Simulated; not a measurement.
# Fe4Si4O12, PBE +U: a self-consistent calculation at fixed positions

Program: an electronic-structure code (development build), plane waves with its own PAW datasets. The cell is a known structure type with other elements put in, at an estimated volume. It was generated, and needn't be a real material.

## Input

Lengths are in Å, energies in eV and positions fractional. Keys for the starting density, mixing and convergence are left out.

```yaml
crystal:
  lattice:
    - [2.46890142, 4.27626473, 0.0]
    - [7.40670427, -4.27626473, 0.0]
    - [-2.46890142, 1.42542158, 5.35194041]
  atoms:
    - { symbol: Fe, position: [0.0, 0.0, 0.0] }
    - { symbol: Fe, position: [0.5, 0.5, 0.0] }
    - { symbol: Fe, position: [0.0, 0.5, 0.5] }
    - { symbol: Fe, position: [0.5, 0.0, 0.5] }
    - { symbol: Si, position: [0.0, 0.25, 0.75] }
    - { symbol: Si, position: [0.5, 0.75, 0.75] }
    - { symbol: Si, position: [0.0, 0.75, 0.25] }
    - { symbol: Si, position: [0.5, 0.25, 0.25] }
    - { symbol: O, position: [0.1375, 0.3875, 0.75] }
    - { symbol: O, position: [0.6375, 0.8875, 0.75] }
    - { symbol: O, position: [0.1375, 0.1125, 0.75] }
    - { symbol: O, position: [0.6375, 0.6125, 0.75] }
    - { symbol: O, position: [0.225, 0.75, 0.75] }
    - { symbol: O, position: [0.725, 0.25, 0.75] }
    - { symbol: O, position: [0.3625, 0.1125, 0.25] }
    - { symbol: O, position: [0.8625, 0.6125, 0.25] }
    - { symbol: O, position: [0.3625, 0.3875, 0.25] }
    - { symbol: O, position: [0.8625, 0.8875, 0.25] }
    - { symbol: O, position: [0.275, 0.75, 0.25] }
    - { symbol: O, position: [0.775, 0.25, 0.25] }
kpoints:
  mp_grid: { grid: [4, 3, 4], shift: [0.5, 0.5, 0.5] }
magnetization:
  spin_polarized: true
scf:
  occupations: { method: methfessel_paxton, width: 0.1084 }
hamiltonian:
  pseudopotentials: { kind: paw }
  xc: pbe
  hubbard:
    projectors: all-electron-ortho-atomic
    sites: [{ species: Fe, l: d, u_eff: 4.18 }]
basis:
  ecutwfc: 420
```

## Result

- Free energy: -27253.8371 eV per cell, -1362.6919 eV per atom (its zero depends on the PAW datasets)
- Energy extrapolated to zero smearing: -27253.8371 eV per cell
- Valence electrons: 152
- k-points at the start of the run: 24 (the crystal's symmetry wasn't imposed)
- Spin: collinear
- Total spin moment of the cell: about 0.0 μB

Electrons near each atom are the smooth valence density's integral over a sphere (radii in Å: Fe 1.40, Si 1.40, O 0.95). The spheres may overlap, only waves up to 11 Å⁻¹ are summed, and the values aren't ionic charges. The spin moments are the program's own, from other spheres that don't overlap.

| Atom | Electrons | Spin moment, μB |
|---|---|---|
| Fe 1 | 14.90 | -3.57 |
| Fe 2 | 14.90 | -3.57 |
| Fe 3 | 14.90 | 3.57 |
| Fe 4 | 14.90 | 3.57 |
| Si 5 | 10.73 | 0.00 |
| Si 6 | 10.73 | 0.00 |
| Si 7 | 10.73 | 0.00 |
| Si 8 | 10.73 | 0.00 |
| O 9 | 6.05 | 0.00 |
| O 10 | 6.05 | 0.00 |
| O 11 | 6.05 | 0.00 |
| O 12 | 6.05 | 0.00 |
| O 13 | 6.05 | 0.00 |
| O 14 | 6.05 | 0.00 |
| O 15 | 6.05 | 0.00 |
| O 16 | 6.05 | 0.00 |
| O 17 | 6.05 | 0.00 |
| O 18 | 6.05 | 0.00 |
| O 19 | 6.05 | 0.00 |
| O 20 | 6.05 | 0.00 |

Long-wave Fourier components of the smooth valence density, as the integral over the cell of the density times exp(-iG·r), in electrons:

| h k l | d, Å | Re | Im |
|---|---|---|---|
| 1 -1 0 | 4.132 | -0.06 | 0.00 |
| 1 1 0 | 4.132 | 0.06 | 0.00 |
| 1 -1 1 | 3.774 | 29.5 | 0.00 |
| 0 2 0 | 3.774 | 29.7 | 0.00 |
| 1 1 -1 | 3.774 | 29.5 | 0.00 |
| 1 -1 -1 | 2.927 | 61.0 | 0.00 |
| 1 1 1 | 2.927 | 61.0 | 0.00 |
| 0 2 -2 | 2.927 | 60.6 | 0.00 |
| 0 0 2 | 2.676 | -12.0 | 0.00 |
| 1 -1 2 | 2.568 | 0.11 | 0.00 |
| 1 1 -2 | 2.568 | -0.11 | 0.00 |
| 1 -3 1 | 2.469 | 21.7 | 0.00 |
| 2 0 0 | 2.469 | 21.5 | 0.00 |
| 1 3 -1 | 2.469 | 21.7 | 0.00 |

This state isn't known to be the ground state.
